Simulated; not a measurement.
# Gd2Br4Li2, PBE: a self-consistent calculation at fixed positions

Program: an electronic-structure code (development build), plane waves with its own PAW datasets. The cell is a known structure type with other elements put in, at an estimated volume. It was generated, and needn't be a real material.

## Input

Lengths are in Å, energies in eV and positions fractional. Keys for the starting density, mixing and convergence are left out.

```yaml
crystal:
  lattice:
    - [4.1938158, -2.42129999, 6.94204397]
    - [-2.0969084, 3.6319555, 0.0]
    - [4.1938158, 2.42129999, -6.94204397]
  atoms:
    - { symbol: Gd, position: [0.0, 0.0, 0.0] }
    - { symbol: Gd, position: [0.5, 0.0, 0.5] }
    - { symbol: Br, position: [0.018, 0.518, 0.241] }
    - { symbol: Br, position: [0.518, 0.518, 0.741] }
    - { symbol: Br, position: [0.482, 0.482, 0.259] }
    - { symbol: Br, position: [0.982, 0.482, 0.759] }
    - { symbol: Li, position: [0.0, 0.0, 0.5] }
    - { symbol: Li, position: [0.5, 0.0, 0.0] }
kpoints:
  mp_grid: { grid: [3, 5, 3], shift: [0.0, 0.0, 0.5] }
magnetization:
  spin_polarized: true
scf:
  occupations: { method: fermi_dirac }
hamiltonian:
  pseudopotentials: { kind: paw }
  xc: pbe
basis:
  ecutwfc: 420
```

## Result

- Free energy: -30214.6394 eV per cell, -3776.8299 eV per atom (its zero depends on the PAW datasets)
- Energy extrapolated to zero smearing: -30214.4859 eV per cell
- Valence electrons: 70
- k-points at the start of the run: 23 (the crystal's symmetry wasn't imposed)
- Spin: collinear
- Total spin moment of the cell: about 0.0 μB

Electrons near each atom are the smooth valence density's integral over a sphere (radii in Å: Gd 1.40, Br 1.40, Li 1.40). The spheres may overlap, only waves up to 11 Å⁻¹ are summed, and the values aren't ionic charges. The spin moments are the program's own, from other spheres that don't overlap.

| Atom | Electrons | Spin moment, μB |
|---|---|---|
| Gd 1 | 15.89 | -6.84 |
| Gd 2 | 15.89 | 6.84 |
| Br 3 | 6.17 | 0.00 |
| Br 4 | 6.17 | 0.00 |
| Br 5 | 6.17 | 0.00 |
| Br 6 | 6.17 | 0.00 |
| Li 7 | 2.26 | -0.02 |
| Li 8 | 2.26 | 0.02 |

Long-wave Fourier components of the smooth valence density, as its integral over the cell times exp(-iG·r), in electrons:

| h k l | d, Å | Re | Im |
|---|---|---|---|
| 1 0 -1 | 6.942 | 30.7 | 0.00 |
| 1 -1 -1 | 3.578 | 19.3 | 0.00 |
| 1 -1 1 | 3.578 | 19.3 | 0.00 |
| 1 0 1 | 3.578 | 19.3 | 0.00 |
| 2 0 -2 | 3.471 | 13.7 | 0.00 |
| 0 1 0 | 3.429 | 12.9 | 0.00 |
| 2 -1 0 | 3.429 | 12.9 | 0.00 |
| 0 0 2 | 3.429 | 13.0 | 0.00 |
| 2 -1 -2 | 2.979 | 35.2 | 0.00 |
| 0 1 -2 | 2.979 | 35.2 | 0.00 |
| 2 0 0 | 2.979 | 35.2 | 0.00 |
| 1 1 -1 | 2.737 | 13.3 | 0.00 |
| 3 -1 -1 | 2.737 | 13.3 | 0.00 |
| 1 0 -3 | 2.737 | 13.3 | 0.00 |

This state isn't known to be the ground state.
